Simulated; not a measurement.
# CsF6Nb, PBE with spin-orbit coupling: a self-consistent calculation at fixed positions

Program: an electronic-structure code (development build), plane waves with its own PAW datasets. The cell matches entry 1535197 of the Crystallography Open Database, at 1.049 times its volume per atom.

## Input

Lengths are in Å, energies in eV and positions fractional. Keys for the starting density, mixing and convergence are left out.

```yaml
crystal:
  lattice:
    - [3.995654, 2.306893, 2.764011]
    - [-3.995654, 2.306893, 2.764011]
    - [0.0, -4.613786, 2.764011]
  atoms:
    - { symbol: Cs, position: [0.0, 0.0, 0.0] }
    - { symbol: F, position: [0.208, 0.5809, 0.3068] }
    - { symbol: F, position: [0.3068, 0.208, 0.5809] }
    - { symbol: F, position: [0.5809, 0.3068, 0.208] }
    - { symbol: F, position: [0.792, 0.4191, 0.6932] }
    - { symbol: F, position: [0.6932, 0.792, 0.4191] }
    - { symbol: F, position: [0.4191, 0.6932, 0.792] }
    - { symbol: Nb, position: [0.5, 0.5, 0.5], spin: 1, spin_axis: [0.0, -0.85784, 0.51391] }
kpoints:
  mp_grid: { grid: [4, 4, 4], shift: [0.5, 0.5, 0.5] }
magnetization:
  noncollinear: true
  spin_orbit: true
scf:
  occupations: { method: fermi_dirac, width: 0.0243 }
hamiltonian:
  pseudopotentials: { kind: paw_fr }
  xc: pbe
basis:
  ecutwfc: 420
```

## Result

- Free energy: -15087.4396 eV per cell, -1885.9300 eV per atom (its zero depends on the PAW datasets)
- Energy extrapolated to zero smearing: -15087.4396 eV per cell
- Valence electrons: 64
- k-points at the start of the run: 32
- Spin: spinor wavefunctions, with every site's spin moment under 0.01 μB

Electrons near each atom are the smooth valence density's integral over a sphere (radii in Å: Cs 1.40, F 0.96, Nb 1.40). The spheres may overlap, only waves up to 11 Å⁻¹ are summed, and the values aren't ionic charges.

| Atom | Electrons |
|---|---|
| Cs 1 | 6.68 |
| F 2 | 6.73 |
| F 3 | 6.73 |
| F 4 | 6.73 |
| F 5 | 6.73 |
| F 6 | 6.73 |
| F 7 | 6.73 |
| Nb 8 | 12.35 |

Long-wave Fourier components of the smooth valence density, as its integral over the cell times exp(-iG·r), in electrons:

| h k l | d, Å | Re | Im |
|---|---|---|---|
| 0 0 1 | 5.313 | -16.3 | 0.00 |
| 0 1 0 | 5.313 | -16.3 | 0.00 |
| 1 0 0 | 5.313 | -16.3 | 0.00 |
| 1 0 -1 | 3.996 | 12.6 | 0.00 |
| 0 1 -1 | 3.996 | 12.6 | 0.00 |
| 1 -1 0 | 3.996 | 12.6 | 0.00 |
| 1 1 0 | 3.557 | 11.7 | 0.00 |
| 1 0 1 | 3.557 | 11.7 | 0.00 |
| 0 1 1 | 3.557 | 11.7 | 0.00 |
| 1 1 -1 | 3.193 | -9.27 | 0.00 |
| 1 -1 1 | 3.193 | -9.27 | 0.00 |
| 1 -1 -1 | 3.193 | -9.27 | 0.00 |
| 1 1 1 | 2.764 | 22.4 | 0.00 |
| 0 0 2 | 2.657 | -3.14 | 0.00 |

This state isn't known to be the ground state.
